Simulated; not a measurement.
# Cu2Bi2Ba2, HSE06: a self-consistent calculation at fixed positions

Program: an electronic-structure code (development build), plane waves with its own PAW datasets. The cell is strained, with displaced atoms. It was generated, and needn't be a real material.

## Input

Lengths are in Å, energies in eV and positions fractional. Keys for the starting density, mixing and convergence are left out.

```yaml
crystal:
  lattice:
    - [4.824084, 0.020187, -0.001028]
    - [-2.394559, 4.189239, 0.012095]
    - [-0.002053, 0.026707, 9.654062]
  atoms:
    - { symbol: Cu, position: [0.316549, 0.651746, 0.743219] }
    - { symbol: Cu, position: [0.658835, 0.3171, 0.244843] }
    - { symbol: Bi, position: [0.336268, 0.674672, 0.248569] }
    - { symbol: Bi, position: [0.659354, 0.340743, 0.748281] }
    - { symbol: Ba, position: [0.994117, 0.983103, 0.999591] }
    - { symbol: Ba, position: [0.989815, 0.997855, 0.49338] }
kpoints:
  mp_grid: { grid: [3, 3, 1], shift: [0, 0, 0] }
magnetization:
  spin_polarized: false
scf:
  occupations: { method: gaussian, width: 0.1498 }
hamiltonian:
  pseudopotentials: { kind: paw }
  xc: hse06
basis:
  ecutwfc: 420
```

## Result

The hybrid ran on the mesh above. Its free energy and density were then corrected to a 4×4×2 mesh, by adding the change that a PBE run showed between the two meshes.

- Free energy: -49961.8623 eV per cell, -8326.9770 eV per atom (its zero depends on the PAW datasets)
- Valence electrons: 88
- k-points at the start of the run: 5
- Spin: not polarised

Electrons near each atom are the smooth valence density's integral over a sphere (radii in Å: Cu 1.40, Bi 1.40, Ba 1.40). The spheres may overlap, only waves up to 11 Å⁻¹ are summed, and the values aren't ionic charges.

| Atom | Electrons |
|---|---|
| Cu 1 | 18.32 |
| Cu 2 | 18.32 |
| Bi 3 | 12.97 |
| Bi 4 | 12.95 |
| Ba 5 | 7.36 |
| Ba 6 | 7.35 |

Long-wave Fourier components of the smooth valence density, as the integral over the cell of the density times exp(-iG·r), in electrons:

| h k l | d, Å | Re | Im |
|---|---|---|---|
| 0 0 1 | 9.654 | -0.21 | -0.33 |
| 0 0 2 | 4.827 | -44.7 | -2.47 |
| 0 1 0 | 4.199 | -16.0 | -0.42 |
| 1 0 0 | 4.198 | -16.0 | -0.82 |
| 1 -1 0 | 4.168 | -16.6 | -0.37 |
| 0 1 1 | 3.858 | -10.2 | -4.17 |
| 1 0 1 | 3.853 | 11.1 | 2.53 |
| 1 0 -1 | 3.847 | -11.1 | -1.00 |
| 0 1 -1 | 3.843 | 10.5 | 3.35 |
| 1 -1 -1 | 3.831 | 9.69 | -2.91 |
| 1 -1 1 | 3.822 | -9.59 | 0.03 |
| 0 0 3 | 3.218 | 0.53 | -0.40 |
| 0 1 2 | 3.177 | 30.8 | 3.13 |
| 1 0 2 | 3.171 | 30.1 | 3.13 |

This state isn't known to be the ground state.
